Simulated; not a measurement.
# RbBH4, RPBE: a self-consistent calculation at fixed positions

Program: an electronic-structure code (development build), plane waves with its own PAW datasets. The cell is disordered. It was generated, and needn't be a real material.

## Input

Lengths are in Å, energies in eV and positions fractional. Keys for the starting density, mixing and convergence are left out.

```yaml
crystal:
  lattice:
    - [3.868816, -0.305805, -1.171378]
    - [0.502158, 3.603053, 0.35477]
    - [0.351393, 0.116641, 4.169274]
  atoms:
    - { symbol: Rb, position: [0.003037, 0.044645, 0.081994] }
    - { symbol: B, position: [0.504208, 0.725015, 0.615036] }
    - { symbol: H, position: [0.618034, 0.551547, 0.135414] }
    - { symbol: H, position: [0.429747, 0.088351, 0.748376] }
    - { symbol: H, position: [0.450772, 0.349762, 0.481468] }
    - { symbol: H, position: [0.199759, 0.300661, 0.591634] }
kpoints:
  mp_grid: { grid: [5, 5, 5], shift: [0.0, 0.5, 0.0] }
magnetization:
  spin_polarized: false
scf:
  occupations: { method: methfessel_paxton, width: 0.0579 }
  lower_state_search: "off"
hamiltonian:
  pseudopotentials: { kind: paw }
  xc: rpbe
basis:
  ecutwfc: 420
```

## Result

- Free energy: -3488.0150 eV per cell, -581.3358 eV per atom (its zero depends on the PAW datasets)
- Energy extrapolated to zero smearing: -3488.0150 eV per cell
- Valence electrons: 16
- k-points at the start of the run: 63
- Spin: not polarised

Electrons near each atom are the smooth valence density's integral over a sphere (radii in Å: Rb 1.40, B 1.15, H 0.66). The spheres may overlap, only waves up to 11 Å⁻¹ are summed, and the values aren't ionic charges.

| Atom | Electrons |
|---|---|
| Rb 1 | 7.59 |
| B 2 | 2.36 |
| H 3 | 0.57 |
| H 4 | 0.64 |
| H 5 | 0.60 |
| H 6 | 0.62 |

Long-wave Fourier components of the smooth valence density, as its integral over the cell times exp(-iG·r), in electrons:

| h k l | d, Å | Re | Im |
|---|---|---|---|
| 0 0 1 | 4.049 | 2.65 | -1.01 |
| 1 0 0 | 3.957 | 1.92 | -0.70 |
| 0 1 0 | 3.615 | 3.82 | -1.11 |
| 1 0 -1 | 3.196 | 4.13 | 4.12 |
| 0 1 1 | 2.915 | 3.00 | -1.78 |
| 1 1 0 | 2.751 | 2.94 | -2.23 |
| 1 -1 0 | 2.594 | 4.60 | 1.12 |
| 1 0 1 | 2.567 | 4.36 | -1.47 |
| 0 1 -1 | 2.521 | 3.19 | 0.34 |
| 1 -1 -1 | 2.478 | 2.16 | 1.82 |
| 1 1 -1 | 2.319 | 2.93 | 1.29 |
| 1 1 1 | 2.235 | 2.27 | -3.05 |
| 0 0 2 | 2.025 | 1.24 | -2.84 |
| 1 0 -2 | 1.984 | 1.01 | 0.90 |

This state isn't known to be the ground state.
